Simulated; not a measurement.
# Ba2CaWO6, PBE: a self-consistent calculation at fixed positions

Program: an electronic-structure code (development build), plane waves with its own PAW datasets. The cell is strained, with displaced atoms. It was generated, and needn't be a real material.

## Input

Lengths are in Å, energies in eV and positions fractional. Keys for the starting density, mixing and convergence are left out.

```yaml
crystal:
  lattice:
    - [-0.007662, 5.99954, -0.006757]
    - [6.000957, -0.007662, -0.002481]
    - [2.998403, 3.00072, -4.252198]
  atoms:
    - { symbol: Ba, position: [0.718321, 0.210664, 0.535859] }
    - { symbol: Ba, position: [0.257164, 0.778949, 0.445134] }
    - { symbol: Ca, position: [0.986625, 0.974806, 0.993428] }
    - { symbol: W, position: [0.504596, 0.491184, 0.001836] }
    - { symbol: O, position: [0.280174, 0.263966, 0.471344] }
    - { symbol: O, position: [0.781981, 0.761145, 0.517002] }
    - { symbol: O, position: [0.250008, 0.231427, 0.019189] }
    - { symbol: O, position: [0.226758, 0.710385, 0.022134] }
    - { symbol: O, position: [0.771109, 0.75158, 0.957845] }
    - { symbol: O, position: [0.757377, 0.289153, 0.964183] }
kpoints:
  mp_grid: { grid: [4, 4, 4], shift: [0.5, 0.5, 0.0] }
magnetization:
  spin_polarized: false
scf:
  occupations: { method: fermi_dirac }
  lower_state_search: "off"
hamiltonian:
  pseudopotentials: { kind: paw }
  xc: pbe
basis:
  ecutwfc: 420
```

## Result

- Free energy: -27516.6101 eV per cell, -2751.6610 eV per atom (its zero depends on the PAW datasets)
- Energy extrapolated to zero smearing: -27516.6101 eV per cell
- Valence electrons: 80
- k-points at the start of the run: 32
- Spin: not polarised

Electrons near each atom are the smooth valence density's integral over a sphere (radii in Å: Ba 1.40, Ca 1.40, W 1.40, O 0.95). The spheres may overlap, only waves up to 11 Å⁻¹ are summed, and the values aren't ionic charges.

| Atom | Electrons |
|---|---|
| Ba 1 | 7.36 |
| Ba 2 | 7.38 |
| Ca 3 | 9.05 |
| W 4 | 12.60 |
| O 5 | 5.67 |
| O 6 | 5.65 |
| O 7 | 5.62 |
| O 8 | 5.64 |
| O 9 | 5.70 |
| O 10 | 5.68 |

Long-wave Fourier components of the smooth valence density, as the integral over the cell of the density times exp(-iG·r), in electrons:

| h k l | d, Å | Re | Im |
|---|---|---|---|
| 1 0 1 | 4.906 | -8.71 | 1.18 |
| 0 1 1 | 4.903 | -5.53 | 1.00 |
| 0 1 0 | 4.899 | -2.13 | 0.83 |
| 1 0 0 | 4.895 | -2.34 | 0.79 |
| 1 -1 0 | 4.248 | 16.3 | -4.86 |
| 0 0 1 | 4.248 | 16.4 | 0.36 |
| 1 1 1 | 4.237 | 15.5 | -1.85 |
| 1 -1 1 | 3.005 | 10.6 | -0.70 |
| 1 1 2 | 3.003 | 10.7 | 5.21 |
| 1 -1 -1 | 3.002 | 10.3 | -1.67 |
| 0 2 1 | 3.001 | 10.5 | 0.45 |
| 2 0 1 | 3.000 | 9.75 | -1.72 |
| 1 1 0 | 2.997 | 9.81 | 5.30 |
| 1 0 2 | 2.563 | -1.19 | 0.83 |

This state isn't known to be the ground state.
